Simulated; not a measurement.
# Pd2Cd4Ga2Nb8, a composed functional: a self-consistent calculation at fixed positions

Program: an electronic-structure code (development build), plane waves with its own PAW datasets. The cell is a known structure type with other elements put in, at an estimated volume. It was generated, and needn't be a real material.

## Input

Lengths are in Å, energies in eV and positions fractional. Keys for the starting density, mixing and convergence are left out.

```yaml
crystal:
  lattice:
    - [7.652767, 0.0, 0.0]
    - [0.0, 6.524432, 0.0]
    - [0.0, 0.0, 6.206644]
  atoms:
    - { symbol: Pd, position: [0.0, 0.33896, 0.50805] }
    - { symbol: Pd, position: [0.5, 0.66104, 0.00805] }
    - { symbol: Cd, position: [0.25226, 0.82638, 0.51089] }
    - { symbol: Cd, position: [0.24774, 0.17362, 0.01089] }
    - { symbol: Cd, position: [0.74774, 0.82638, 0.51089] }
    - { symbol: Cd, position: [0.75226, 0.17362, 0.01089] }
    - { symbol: Ga, position: [0.5, 0.32571, 0.50781] }
    - { symbol: Ga, position: [0.0, 0.67429, 0.00781] }
    - { symbol: Nb, position: [0.26431, 0.1725, 0.3949] }
    - { symbol: Nb, position: [0.23569, 0.8275, 0.8949] }
    - { symbol: Nb, position: [0.73569, 0.1725, 0.3949] }
    - { symbol: Nb, position: [0.76431, 0.8275, 0.8949] }
    - { symbol: Nb, position: [0.0, 0.6778, 0.3619] }
    - { symbol: Nb, position: [0.5, 0.3222, 0.8619] }
    - { symbol: Nb, position: [0.5, 0.6394, 0.3949] }
    - { symbol: Nb, position: [0.0, 0.3606, 0.8949] }
kpoints:
  mp_grid: { grid: [3, 3, 3], shift: [0.5, 0.0, 0.5] }
magnetization:
  spin_polarized: false
scf:
  occupations: { method: fermi_dirac }
  lower_state_search: "off"
hamiltonian:
  pseudopotentials: { kind: paw }
  xc: { exchange: { rpw86: 0.29, slater: 0.71 }, correlation: lda }
basis:
  ecutwfc: 420
```

## Result

- Free energy: -90019.7399 eV per cell, -5626.2337 eV per atom (its zero depends on the PAW datasets)
- Energy extrapolated to zero smearing: -90019.5422 eV per cell
- Valence electrons: 246
- k-points at the start of the run: 8
- Spin: not polarised

Electrons near each atom are the smooth valence density's integral over a sphere (radii in Å: Pd 1.40, Cd 1.40, Ga 1.40, Nb 1.40). The spheres may overlap, only waves up to 11 Å⁻¹ are summed, and the values aren't ionic charges.

| Atom | Electrons |
|---|---|
| Pd 1 | 17.85 |
| Pd 2 | 17.85 |
| Cd 3 | 19.72 |
| Cd 4 | 19.72 |
| Cd 5 | 19.72 |
| Cd 6 | 19.72 |
| Ga 7 | 13.81 |
| Ga 8 | 13.81 |
| Nb 9 | 11.83 |
| Nb 10 | 11.83 |
| Nb 11 | 11.83 |
| Nb 12 | 11.83 |
| Nb 13 | 11.83 |
| Nb 14 | 11.83 |
| Nb 15 | 11.86 |
| Nb 16 | 11.86 |

Long-wave Fourier components of the smooth valence density, as its integral over the cell times exp(-iG·r), in electrons:

| h k l | d, Å | Re | Im |
|---|---|---|---|
| 0 1 0 | 6.524 | 2.18 | 0.00 |
| 1 1 0 | 4.965 | 0.00 | -0.82 |
| 1 -1 0 | 4.965 | 0.00 | 0.82 |
| 1 0 1 | 4.821 | -1.14 | -0.42 |
| 1 0 -1 | 4.821 | -1.14 | 0.42 |
| 0 1 1 | 4.497 | -0.41 | -10.2 |
| 0 1 -1 | 4.497 | 0.41 | -10.2 |
| 1 1 1 | 3.877 | 2.74 | -0.40 |
| 1 1 -1 | 3.877 | 2.74 | 0.40 |
| 1 -1 1 | 3.877 | 2.74 | -0.40 |
| 1 -1 -1 | 3.877 | 2.74 | 0.40 |
| 2 0 0 | 3.826 | -13.3 | 0.00 |
| 2 1 0 | 3.301 | -78.2 | 0.00 |
| 2 -1 0 | 3.301 | -78.2 | 0.00 |

This state isn't known to be the ground state.
